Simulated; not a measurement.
# TiRb2Cl6, PBE: a self-consistent calculation at fixed positions

Program: an electronic-structure code (development build), plane waves with its own PAW datasets. The cell matches entry 1010193 of the Crystallography Open Database, at 1.012 times its volume per atom.

## Input

Lengths are in Å, energies in eV and positions fractional. Keys for the starting density, mixing and convergence are left out.

```yaml
crystal:
  lattice:
    - [0.0, 4.980047, 4.980047]
    - [4.980047, 0.0, 4.980047]
    - [4.980047, 4.980047, 0.0]
  atoms:
    - { symbol: Ti, position: [0.0, 0.0, 0.0] }
    - { symbol: Rb, position: [0.25, 0.25, 0.25] }
    - { symbol: Rb, position: [0.75, 0.75, 0.75] }
    - { symbol: Cl, position: [0.765, 0.235, 0.235] }
    - { symbol: Cl, position: [0.235, 0.765, 0.235] }
    - { symbol: Cl, position: [0.235, 0.765, 0.765] }
    - { symbol: Cl, position: [0.765, 0.235, 0.765] }
    - { symbol: Cl, position: [0.235, 0.235, 0.765] }
    - { symbol: Cl, position: [0.765, 0.765, 0.235] }
kpoints:
  mp_grid: { grid: [3, 3, 3], shift: [0.0, 0.0, 0.0] }
magnetization:
  spin_polarized: false
scf:
  occupations: { method: fermi_dirac }
  lower_state_search: "off"
hamiltonian:
  pseudopotentials: { kind: paw }
  xc: pbe
basis:
  ecutwfc: 420
```

## Result

- Free energy: -15527.7154 eV per cell, -1725.3017 eV per atom (its zero depends on the PAW datasets)
- Energy extrapolated to zero smearing: -15527.7153 eV per cell
- Valence electrons: 72
- k-points at the start of the run: 4
- Spin: not polarised

Electrons near each atom are the smooth valence density's integral over a sphere (radii in Å: Ti 1.40, Rb 1.40, Cl 1.28). The spheres may overlap, only waves up to 11 Å⁻¹ are summed, and the values aren't ionic charges.

| Atom | Electrons |
|---|---|
| Ti 1 | 11.10 |
| Rb 2 | 7.44 |
| Rb 3 | 7.44 |
| Cl 4 | 6.24 |
| Cl 5 | 6.24 |
| Cl 6 | 6.24 |
| Cl 7 | 6.24 |
| Cl 8 | 6.24 |
| Cl 9 | 6.24 |

Long-wave Fourier components of the smooth valence density, as its integral over the cell times exp(-iG·r), in electrons:

| h k l | d, Å | Re | Im |
|---|---|---|---|
| 0 1 0 | 5.750 | 13.3 | 0.00 |
| 1 0 0 | 5.750 | 13.3 | 0.00 |
| 1 1 1 | 5.750 | 13.3 | 0.00 |
| 0 0 1 | 5.750 | 13.3 | 0.00 |
| 0 1 1 | 4.980 | 7.82 | 0.00 |
| 1 0 1 | 4.980 | 7.82 | 0.00 |
| 1 1 0 | 4.980 | 7.82 | 0.00 |
| 0 1 -1 | 3.521 | 9.66 | 0.00 |
| 1 0 -1 | 3.521 | 9.66 | 0.00 |
| 1 1 2 | 3.521 | 9.66 | 0.00 |
| 1 2 1 | 3.521 | 9.66 | 0.00 |
| 1 -1 0 | 3.521 | 9.66 | 0.00 |
| 2 1 1 | 3.521 | 9.66 | 0.00 |
| 0 2 1 | 3.003 | 6.46 | 0.00 |

This state isn't known to be the ground state.
